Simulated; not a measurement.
# SnRb2I6, a composed functional: a self-consistent calculation at fixed positions

Program: an electronic-structure code (development build), plane waves with its own PAW datasets. The cell is strained, with displaced atoms. It was generated, and needn't be a real material.

## Input

Lengths are in Å, energies in eV and positions fractional. Keys for the starting density, mixing and convergence are left out.

```yaml
crystal:
  lattice:
    - [-0.231632, 5.865312, 6.189467]
    - [5.789318, -0.093428, 6.051263]
    - [5.697889, 5.63568, -0.002]
  atoms:
    - { symbol: Sn, position: [0.994201, 0.001694, 0.006332] }
    - { symbol: Rb, position: [0.255949, 0.225134, 0.267853] }
    - { symbol: Rb, position: [0.747363, 0.74796, 0.758091] }
    - { symbol: I, position: [0.771257, 0.246557, 0.237662] }
    - { symbol: I, position: [0.232427, 0.747031, 0.26416] }
    - { symbol: I, position: [0.263511, 0.748905, 0.742831] }
    - { symbol: I, position: [0.772637, 0.238583, 0.754279] }
    - { symbol: I, position: [0.251142, 0.222025, 0.757435] }
    - { symbol: I, position: [0.746107, 0.757219, 0.230903] }
kpoints:
  mp_grid: { grid: [3, 3, 3], shift: [0.5, 0.0, 0.0] }
magnetization:
  spin_polarized: false
scf:
  occupations: { method: fermi_dirac, width: 0.0613 }
  lower_state_search: "off"
hamiltonian:
  pseudopotentials: { kind: paw }
  xc: { exchange: r2scan, correlation: pbe }
basis:
  ecutwfc: 500
```

## Result

- Free energy: -57768.4496 eV per cell, -6418.7166 eV per atom (its zero depends on the PAW datasets)
- Energy extrapolated to zero smearing: -57768.4494 eV per cell
- Valence electrons: 134
- k-points at the start of the run: 14
- Spin: not polarised

Electrons near each atom are the smooth valence density's integral over a sphere (radii in Å: Sn 1.40, Rb 1.40, I 1.40). The spheres may overlap, only waves up to 11 Å⁻¹ are summed, and the values aren't ionic charges.

| Atom | Electrons |
|---|---|
| Sn 1 | 12.00 |
| Rb 2 | 7.44 |
| Rb 3 | 7.43 |
| I 4 | 15.12 |
| I 5 | 15.09 |
| I 6 | 15.09 |
| I 7 | 15.12 |
| I 8 | 15.11 |
| I 9 | 15.08 |

Long-wave Fourier components of the smooth valence density, as the integral over the cell of the density times exp(-iG·r), in electrons:

| h k l | d, Å | Re | Im |
|---|---|---|---|
| 1 0 0 | 7.071 | 16.0 | 0.22 |
| 0 1 0 | 6.860 | 17.6 | 0.29 |
| 0 0 1 | 6.705 | 13.7 | -0.22 |
| 1 1 1 | 6.704 | 14.3 | -0.15 |
| 1 1 0 | 6.119 | 27.1 | -4.87 |
| 0 1 1 | 5.851 | 26.7 | -0.24 |
| 1 0 1 | 5.790 | 27.0 | 3.29 |
| 1 0 -1 | 4.277 | -4.19 | 7.81 |
| 2 1 1 | 4.252 | -3.75 | -5.57 |
| 1 -1 0 | 4.234 | -3.95 | 2.68 |
| 1 2 1 | 4.182 | -3.75 | -2.88 |
| 0 1 -1 | 4.160 | -3.80 | -2.34 |
| 1 1 2 | 4.007 | -4.42 | 3.57 |
| 2 1 0 | 3.722 | 13.6 | 0.26 |

This state isn't known to be the ground state.
